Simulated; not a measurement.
# WCl6K2, a composed functional: a self-consistent calculation at fixed positions

Program: an electronic-structure code (development build), plane waves with its own PAW datasets. The cell is a known structure type with other elements put in, at an estimated volume. It was generated, and needn't be a real material.

## Input

Lengths are in Å, energies in eV and positions fractional. Keys for the starting density, mixing and convergence are left out.

```yaml
crystal:
  lattice:
    - [0.0, 4.880504, 4.880504]
    - [4.880504, 0.0, 4.880504]
    - [4.880504, 4.880504, 0.0]
  atoms:
    - { symbol: W, position: [0.0, 0.0, 0.0] }
    - { symbol: Cl, position: [0.765, 0.235, 0.235] }
    - { symbol: Cl, position: [0.235, 0.765, 0.235] }
    - { symbol: Cl, position: [0.235, 0.765, 0.765] }
    - { symbol: Cl, position: [0.765, 0.235, 0.765] }
    - { symbol: Cl, position: [0.235, 0.235, 0.765] }
    - { symbol: Cl, position: [0.765, 0.765, 0.235] }
    - { symbol: K, position: [0.25, 0.25, 0.25] }
    - { symbol: K, position: [0.75, 0.75, 0.75] }
kpoints:
  mp_grid: { grid: [3, 3, 3], shift: [0.0, 0.0, 0.0] }
magnetization:
  spin_polarized: false
scf:
  occupations: { method: fermi_dirac }
  lower_state_search: "off"
hamiltonian:
  pseudopotentials: { kind: paw }
  xc: { exchange: { b88: 0.38, slater: 0.62 }, correlation: pbesol }
basis:
  ecutwfc: 420
```

## Result

- Free energy: -19526.0357 eV per cell, -2169.5595 eV per atom (its zero depends on the PAW datasets)
- Energy extrapolated to zero smearing: -19525.9135 eV per cell
- Valence electrons: 74
- k-points at the start of the run: 4
- Spin: not polarised

Electrons near each atom are the smooth valence density's integral over a sphere (radii in Å: W 1.40, Cl 1.28, K 1.40). The spheres may overlap, only waves up to 11 Å⁻¹ are summed, and the values aren't ionic charges.

| Atom | Electrons |
|---|---|
| W 1 | 12.84 |
| Cl 2 | 6.27 |
| Cl 3 | 6.27 |
| Cl 4 | 6.27 |
| Cl 5 | 6.27 |
| Cl 6 | 6.27 |
| Cl 7 | 6.27 |
| K 8 | 7.79 |
| K 9 | 7.79 |

Long-wave Fourier components of the smooth valence density, as its integral over the cell times exp(-iG·r), in electrons:

| h k l | d, Å | Re | Im |
|---|---|---|---|
| 0 0 1 | 5.636 | 14.5 | 0.00 |
| 0 1 0 | 5.636 | 14.5 | 0.00 |
| 1 0 0 | 5.636 | 14.5 | 0.00 |
| 1 1 1 | 5.636 | 14.5 | 0.00 |
| 0 1 1 | 4.880 | 7.88 | 0.00 |
| 1 0 1 | 4.880 | 7.88 | 0.00 |
| 1 1 0 | 4.880 | 7.88 | 0.00 |
| 1 2 1 | 3.451 | 11.5 | 0.00 |
| 2 1 1 | 3.451 | 11.5 | 0.00 |
| 0 1 -1 | 3.451 | 11.5 | 0.00 |
| 1 0 -1 | 3.451 | 11.5 | 0.00 |
| 1 1 2 | 3.451 | 11.5 | 0.00 |
| 1 -1 0 | 3.451 | 11.5 | 0.00 |
| 0 1 2 | 2.943 | 6.48 | 0.00 |

This state isn't known to be the ground state.
